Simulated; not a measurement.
# PIr2, a composed functional: a self-consistent calculation at fixed positions

Program: an electronic-structure code (development build), plane waves with its own PAW datasets. The cell is strained, with displaced atoms. It was generated, and needn't be a real material.

## Input

Lengths are in Å, energies in eV and positions fractional. Keys for the starting density, mixing and convergence are left out.

```yaml
crystal:
  lattice:
    - [-0.029856, 2.764283, 2.754182]
    - [2.730505, 0.013975, 2.710351]
    - [2.771229, 2.761176, -0.026749]
  atoms:
    - { symbol: P, position: [0.965454, 0.965701, 0.053858] }
    - { symbol: Ir, position: [0.253219, 0.253398, 0.243252] }
    - { symbol: Ir, position: [0.747833, 0.767367, 0.741021] }
kpoints:
  mp_grid: { grid: [6, 6, 6], shift: [0.0, 0.0, 0.0] }
magnetization:
  spin_polarized: false
scf:
  occupations: { method: fermi_dirac, width: 0.1427 }
  lower_state_search: "off"
hamiltonian:
  pseudopotentials: { kind: paw }
  xc: { exchange: r2scan, correlation: pbe }
basis:
  ecutwfc: 500
```

## Result

- Free energy: -24653.6376 eV per cell, -8217.8792 eV per atom (its zero depends on the PAW datasets)
- Energy extrapolated to zero smearing: -24653.6062 eV per cell
- Valence electrons: 39
- k-points at the start of the run: 112
- Spin: not polarised

Electrons near each atom are the smooth valence density's integral over a sphere (radii in Å: P 1.39, Ir 1.40). The spheres may overlap, only waves up to 11 Å⁻¹ are summed, and the values aren't ionic charges.

| Atom | Electrons |
|---|---|
| P 1 | 6.03 |
| Ir 2 | 16.47 |
| Ir 3 | 16.47 |

Long-wave Fourier components of the smooth valence density, as its integral over the cell times exp(-iG·r), in electrons:

| h k l | d, Å | Re | Im |
|---|---|---|---|
| 1 0 0 | 3.211 | 1.58 | 0.43 |
| 0 0 1 | 3.207 | 1.71 | -0.66 |
| 1 1 1 | 3.165 | 1.51 | 0.19 |
| 0 1 0 | 3.144 | 2.77 | 0.34 |
| 0 1 1 | 2.765 | -16.9 | 0.09 |
| 1 0 1 | 2.756 | -16.8 | -1.05 |
| 1 1 0 | 2.745 | -16.9 | 1.94 |
| 1 0 -1 | 1.974 | 11.3 | -0.43 |
| 1 1 2 | 1.956 | 11.1 | 0.26 |
| 2 1 1 | 1.951 | 11.1 | -0.16 |
| 1 -1 0 | 1.948 | 11.0 | 0.66 |
| 0 1 -1 | 1.939 | 10.8 | -1.10 |
| 1 2 1 | 1.924 | 10.7 | -0.81 |
| 0 1 2 | 1.679 | -0.42 | 0.02 |

This state isn't known to be the ground state.
